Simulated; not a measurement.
# Yb2Mn4Sb4, PBE: a self-consistent calculation at fixed positions

Program: an electronic-structure code (development build), plane waves with its own PAW datasets. The cell is disordered. It was generated, and needn't be a real material.

## Input

Lengths are in Å, energies in eV and positions fractional. Keys for the starting density, mixing and convergence are left out.

```yaml
crystal:
  lattice:
    - [7.116776, 0.55817, 1.116176]
    - [-0.448744, 6.557586, -0.458812]
    - [-0.470925, 0.003014, 5.949091]
  atoms:
    - { symbol: Yb, position: [0.399896, 0.017629, 0.072208] }
    - { symbol: Yb, position: [0.341521, 0.53281, 0.273668] }
    - { symbol: Mn, position: [0.994385, 0.80626, 0.145226] }
    - { symbol: Mn, position: [0.742283, 0.303992, 0.216014] }
    - { symbol: Mn, position: [0.065751, 0.171916, 0.433216] }
    - { symbol: Mn, position: [0.554247, 0.088015, 0.567854] }
    - { symbol: Sb, position: [0.101172, 0.798642, 0.664259] }
    - { symbol: Sb, position: [0.285618, 0.38359, 0.76988] }
    - { symbol: Sb, position: [0.714971, 0.688502, 0.489696] }
    - { symbol: Sb, position: [0.886694, 0.439799, 0.793356] }
kpoints:
  mp_grid: { grid: [3, 3, 3], shift: [0.0, 0.0, 0.0] }
magnetization:
  spin_polarized: false
scf:
  occupations: { method: fermi_dirac }
  lower_state_search: "off"
hamiltonian:
  pseudopotentials: { kind: paw }
  xc: pbe
basis:
  ecutwfc: 420
```

## Result

- Free energy: -69112.6259 eV per cell, -6911.2626 eV per atom (its zero depends on the PAW datasets)
- Energy extrapolated to zero smearing: -69112.1074 eV per cell
- Valence electrons: 168
- k-points at the start of the run: 14
- Spin: not polarised

Electrons near each atom are the smooth valence density's integral over a sphere (radii in Å: Yb 1.40, Mn 1.40, Sb 1.40). The spheres may overlap, only waves up to 11 Å⁻¹ are summed, and the values aren't ionic charges.

| Atom | Electrons |
|---|---|
| Yb 1 | 21.95 |
| Yb 2 | 22.00 |
| Mn 3 | 13.95 |
| Mn 4 | 13.96 |
| Mn 5 | 14.01 |
| Mn 6 | 13.95 |
| Sb 7 | 13.02 |
| Sb 8 | 13.11 |
| Sb 9 | 13.05 |
| Sb 10 | 13.05 |

Long-wave Fourier components of the smooth valence density, as its integral over the cell times exp(-iG·r), in electrons:

| h k l | d, Å | Re | Im |
|---|---|---|---|
| 1 0 0 | 7.204 | -1.85 | -17.2 |
| 0 1 0 | 6.576 | -4.29 | -6.39 |
| 0 0 1 | 5.938 | -11.9 | -19.1 |
| 1 1 0 | 4.866 | -5.41 | 10.2 |
| 1 -1 0 | 4.847 | -10.6 | -16.6 |
| 1 0 1 | 4.764 | -7.23 | 1.34 |
| 0 1 -1 | 4.554 | 3.78 | 2.22 |
| 1 0 -1 | 4.420 | -2.82 | -23.8 |
| 0 1 1 | 4.274 | 7.56 | -2.33 |
| 1 -1 1 | 3.950 | -13.0 | -26.1 |
| 1 1 1 | 3.772 | -3.36 | -25.2 |
| 1 1 -1 | 3.756 | -3.62 | 24.6 |
| 2 0 0 | 3.602 | 0.90 | 18.0 |
| 1 -1 -1 | 3.586 | -28.2 | -12.3 |

This state isn't known to be the ground state.
